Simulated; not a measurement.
# W4Zn4, revPBE: a self-consistent calculation at fixed positions

Program: an electronic-structure code (development build), plane waves with its own PAW datasets. The cell is a known structure type with other elements put in, at an estimated volume. It was generated, and needn't be a real material.

## Input

Lengths are in Å, energies in eV and positions fractional. Keys for the starting density, mixing and convergence are left out.

```yaml
crystal:
  lattice:
    - [0.0, 3.47475841, 0.0]
    - [3.47475841, 0.0, 0.0]
    - [1.73737971, 1.73737971, -9.44264289]
  atoms:
    - { symbol: W, position: [0.197, 0.197, 0.606] }
    - { symbol: W, position: [0.947, 0.447, 0.106] }
    - { symbol: W, position: [0.553, 0.053, 0.894] }
    - { symbol: W, position: [0.803, 0.803, 0.394] }
    - { symbol: Zn, position: [0.352, 0.352, 0.296] }
    - { symbol: Zn, position: [0.102, 0.602, 0.796] }
    - { symbol: Zn, position: [0.398, 0.898, 0.204] }
    - { symbol: Zn, position: [0.648, 0.648, 0.704] }
kpoints:
  mp_grid: { grid: [5, 5, 2], shift: [0.0, 0.0, 0.0] }
magnetization:
  spin_polarized: false
scf:
  occupations: { method: cold, width: 0.0833 }
  lower_state_search: "off"
hamiltonian:
  pseudopotentials: { kind: paw }
  xc: revpbe
basis:
  ecutwfc: 420
```

## Result

- Free energy: -54855.9016 eV per cell, -6856.9877 eV per atom (its zero depends on the PAW datasets)
- Energy extrapolated to zero smearing: -54855.9018 eV per cell
- Valence electrons: 104
- k-points at the start of the run: 18
- Spin: not polarised

Electrons near each atom are the smooth valence density's integral over a sphere (radii in Å: W 1.40, Zn 1.40). The spheres may overlap, only waves up to 11 Å⁻¹ are summed, and the values aren't ionic charges.

| Atom | Electrons |
|---|---|
| W 1 | 12.37 |
| W 2 | 12.37 |
| W 3 | 12.37 |
| W 4 | 12.37 |
| Zn 5 | 12.97 |
| Zn 6 | 12.97 |
| Zn 7 | 12.97 |
| Zn 8 | 12.97 |

Long-wave Fourier components of the smooth valence density, as its integral over the cell times exp(-iG·r), in electrons:

| h k l | d, Å | Re | Im |
|---|---|---|---|
| 0 0 2 | 4.721 | -24.2 | 0.00 |
| 0 1 0 | 3.417 | -5.34 | 5.34 |
| 0 1 1 | 3.417 | -5.34 | -5.34 |
| 1 0 0 | 3.417 | -5.34 | -5.34 |
| 1 0 1 | 3.417 | -5.34 | 5.34 |
| 0 1 -1 | 3.042 | 3.50 | 3.50 |
| 1 0 -1 | 3.042 | 3.50 | -3.50 |
| 0 1 2 | 3.042 | 3.50 | -3.50 |
| 1 0 2 | 3.042 | 3.50 | 3.50 |
| 0 1 -2 | 2.557 | 12.7 | -12.7 |
| 1 0 -2 | 2.557 | 12.7 | 12.7 |
| 0 1 3 | 2.557 | 12.7 | 12.7 |
| 1 0 3 | 2.557 | 12.7 | -12.7 |
| 1 1 0 | 2.378 | -24.7 | 0.00 |

This state isn't known to be the ground state.
